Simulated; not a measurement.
# La2MnSnTe4, LDA: a self-consistent calculation at fixed positions

Program: an electronic-structure code (development build), plane waves with its own PAW datasets. The cell is a known structure type with other elements put in, at an estimated volume. It was generated, and needn't be a real material.

## Input

Lengths are in Å, energies in eV and positions fractional. Keys for the starting density, mixing and convergence are left out.

```yaml
crystal:
  lattice:
    - [-4.323238, 4.323238, 3.636405]
    - [4.323238, -4.323238, 3.636405]
    - [4.323238, 4.323238, -3.636405]
  atoms:
    - { symbol: La, position: [0.5, 0.0, 0.5] }
    - { symbol: La, position: [0.0, 0.5, 0.5] }
    - { symbol: Mn, position: [0.5, 0.5, 0.0] }
    - { symbol: Sn, position: [0.0, 0.0, 0.0] }
    - { symbol: Te, position: [0.4262, 0.4262, 0.3588] }
    - { symbol: Te, position: [0.5738, 0.9326, 0.0] }
    - { symbol: Te, position: [0.0674, 0.0674, 0.6412] }
    - { symbol: Te, position: [0.9326, 0.5738, 0.0] }
kpoints:
  mp_grid: { grid: [3, 3, 3], shift: [0.5, 0.5, 0.5] }
magnetization:
  spin_polarized: false
scf:
  occupations: { method: fermi_dirac }
  lower_state_search: "off"
hamiltonian:
  pseudopotentials: { kind: paw }
  xc: lda
basis:
  ecutwfc: 420
```

## Result

- Free energy: -49183.2502 eV per cell, -6147.9063 eV per atom (its zero depends on the PAW datasets)
- Energy extrapolated to zero smearing: -49183.0116 eV per cell
- Valence electrons: 115
- k-points at the start of the run: 6
- Spin: not polarised

Electrons near each atom are the smooth valence density's integral over a sphere (radii in Å: La 1.40, Mn 1.40, Sn 1.40, Te 1.40). The spheres may overlap, only waves up to 11 Å⁻¹ are summed, and the values aren't ionic charges.

| Atom | Electrons |
|---|---|
| La 1 | 8.12 |
| La 2 | 8.12 |
| Mn 3 | 14.02 |
| Sn 4 | 12.28 |
| Te 5 | 14.10 |
| Te 6 | 14.10 |
| Te 7 | 14.10 |
| Te 8 | 14.10 |

Long-wave Fourier components of the smooth valence density, as its integral over the cell times exp(-iG·r), in electrons:

| h k l | d, Å | Re | Im |
|---|---|---|---|
| 0 0 1 | 6.114 | 19.3 | 0.00 |
| 1 -1 0 | 6.114 | 19.3 | 0.00 |
| 0 1 0 | 5.566 | -1.30 | 0.00 |
| 0 1 -1 | 5.566 | -1.30 | 0.00 |
| 1 0 0 | 5.566 | -1.30 | 0.00 |
| 1 0 -1 | 5.566 | -1.30 | 0.00 |
| 1 -1 1 | 4.323 | 4.97 | 0.00 |
| 1 -1 -1 | 4.323 | 4.97 | 0.00 |
| 1 1 -1 | 3.636 | -12.5 | 0.00 |
| 0 1 1 | 3.414 | -2.37 | 29.2 |
| 0 1 -2 | 3.414 | -2.37 | 29.2 |
| 1 0 1 | 3.414 | -2.37 | 29.2 |
| 1 0 -2 | 3.414 | -2.37 | 29.2 |
| 1 -2 0 | 3.414 | -2.37 | 29.2 |

This state isn't known to be the ground state.
